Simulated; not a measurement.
# Si4C4, HSE06: a self-consistent calculation at fixed positions

Program: an electronic-structure code (development build), plane waves with its own PAW datasets. The cell is strained, with displaced atoms. It was generated, and needn't be a real material.

## Input

Lengths are in Å, energies in eV and positions fractional. Keys for the starting density, mixing and convergence are left out.

```yaml
crystal:
  lattice:
    - [-2.16097, 5.6e-05, 2.160894]
    - [2.160988, -4.321907, 2.1608]
    - [2.160926, 4.321958, 2.160963]
  atoms:
    - { symbol: Si, position: [0.993056, 0.009728, 0.989083] }
    - { symbol: Si, position: [0.987234, 0.507279, 0.497938] }
    - { symbol: Si, position: [0.47781, 0.01162, 0.509723] }
    - { symbol: Si, position: [0.461623, 0.491509, 0.985443] }
    - { symbol: C, position: [0.952105, 0.12198, 0.384794] }
    - { symbol: C, position: [0.974232, 0.62437, 0.889136] }
    - { symbol: C, position: [0.523593, 0.127907, 0.870271] }
    - { symbol: C, position: [0.491881, 0.615654, 0.394717] }
kpoints:
  mp_grid: { grid: [4, 2, 2], shift: [0, 0, 0] }
magnetization:
  spin_polarized: false
scf:
  occupations: { method: fermi_dirac, width: 0.0215 }
hamiltonian:
  pseudopotentials: { kind: paw }
  xc: hse06
basis:
  ecutwfc: 420
```

## Result

The hybrid ran on the mesh above. Its free energy and density were then corrected to a 6×4×4 mesh, by adding the change that a PBE run showed between the two meshes.

- Free energy: -3550.0214 eV per cell, -443.7527 eV per atom (its zero depends on the PAW datasets)
- Valence electrons: 32
- k-points at the start of the run: 12
- Spin: not polarised

Electrons near each atom are the smooth valence density's integral over a sphere (radii in Å: Si 1.40, C 1.06). The spheres may overlap, only waves up to 11 Å⁻¹ are summed, and the values aren't ionic charges.

| Atom | Electrons |
|---|---|
| Si 1 | 4.50 |
| Si 2 | 4.77 |
| Si 3 | 4.74 |
| Si 4 | 4.65 |
| C 5 | 4.27 |
| C 6 | 4.30 |
| C 7 | 4.46 |
| C 8 | 4.29 |

Long-wave Fourier components of the smooth valence density, as its integral over the cell times exp(-iG·r), in electrons:

| h k l | d, Å | Re | Im |
|---|---|---|---|
| 0 0 1 | 4.990 | -0.36 | 0.79 |
| 0 1 0 | 4.990 | -0.19 | -0.47 |
| 0 1 -1 | 4.322 | -0.15 | -0.22 |
| 1 0 0 | 3.056 | -0.12 | 1.21 |
| 0 1 1 | 3.056 | 0.05 | 0.16 |
| 1 -1 0 | 2.606 | -0.46 | 0.29 |
| 0 1 -2 | 2.606 | -0.77 | 0.58 |
| 1 0 -1 | 2.606 | 0.41 | 0.32 |
| 0 2 -1 | 2.606 | -0.58 | 0.41 |
| 1 0 1 | 2.606 | 0.25 | -0.30 |
| 1 1 0 | 2.606 | 0.57 | 0.85 |
| 1 -1 1 | 2.495 | 2.16 | -7.83 |
| 0 0 2 | 2.495 | 3.11 | 8.22 |
| 0 2 0 | 2.495 | 2.38 | -8.36 |

This state isn't known to be the ground state.
